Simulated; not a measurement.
# Cl2O2Eu2, a composed functional: a self-consistent calculation at fixed positions

Program: an electronic-structure code (development build), plane waves with its own PAW datasets. The cell is a known structure type with other elements put in, at an estimated volume. It was generated, and needn't be a real material.

## Input

Lengths are in Å, energies in eV and positions fractional. Keys for the starting density, mixing and convergence are left out.

```yaml
crystal:
  lattice:
    - [4.084106, 0.0, 0.0]
    - [0.0, 4.084106, 0.0]
    - [0.0, 0.0, 6.922559]
  atoms:
    - { symbol: Cl, position: [0.0, 0.5, 0.635] }
    - { symbol: Cl, position: [0.5, 0.0, 0.365] }
    - { symbol: O, position: [0.0, 0.0, 0.0] }
    - { symbol: O, position: [0.5, 0.5, 0.0] }
    - { symbol: Eu, position: [0.0, 0.5, 0.18], spin: 7.0 }
    - { symbol: Eu, position: [0.5, 0.0, 0.82], spin: -7.0 }
kpoints:
  mp_grid: { grid: [5, 5, 3], shift: [0, 0, 0] }
magnetization:
  spin_polarized: true
scf:
  occupations: { method: fermi_dirac }
hamiltonian:
  pseudopotentials: { kind: paw }
  xc: { exchange: pbe, correlation: pbe, exx: { coeff: 0.397 } }
basis:
  ecutwfc: 420
```

## Result

- Free energy: -20843.1464 eV per cell, -3473.8577 eV per atom (its zero depends on the PAW datasets)
- Energy extrapolated to zero smearing: -20843.1464 eV per cell
- Valence electrons: 60
- k-points at the start of the run: 12
- Spin: collinear
- Total spin moment of the cell: about 0.0 μB

Electrons near each atom are the smooth valence density's integral over a sphere (radii in Å: Cl 1.28, O 0.95, Eu 1.40). The spheres may overlap, only waves up to 11 Å⁻¹ are summed, and the values aren't ionic charges. The spin moments are the program's own, from other spheres that don't overlap.

| Atom | Electrons | Spin moment, μB |
|---|---|---|
| Cl 1 | 6.27 | 0.00 |
| Cl 2 | 6.27 | 0.00 |
| O 3 | 5.73 | 0.00 |
| O 4 | 5.73 | 0.00 |
| Eu 5 | 14.44 | 5.93 |
| Eu 6 | 14.44 | -5.93 |

Long-wave Fourier components of the smooth valence density, as its integral over the cell times exp(-iG·r), in electrons:

| h k l | d, Å | Re | Im |
|---|---|---|---|
| 0 0 1 | 6.923 | 16.0 | 0.00 |
| 0 1 1 | 3.518 | 0.00 | 12.9 |
| 0 1 -1 | 3.518 | 0.00 | -12.9 |
| 1 0 1 | 3.518 | 0.00 | -12.9 |
| 1 0 -1 | 3.518 | 0.00 | 12.9 |
| 0 0 2 | 3.461 | -4.44 | 0.00 |
| 1 1 0 | 2.888 | -16.0 | 0.00 |
| 1 -1 0 | 2.888 | -16.0 | 0.00 |
| 1 1 1 | 2.665 | 5.16 | 0.00 |
| 1 1 -1 | 2.665 | 5.16 | 0.00 |
| 1 -1 1 | 2.665 | 5.16 | 0.00 |
| 1 -1 -1 | 2.665 | 5.16 | 0.00 |
| 0 1 2 | 2.640 | 0.00 | 18.6 |
| 0 1 -2 | 2.640 | 0.00 | -18.6 |

This state isn't known to be the ground state.
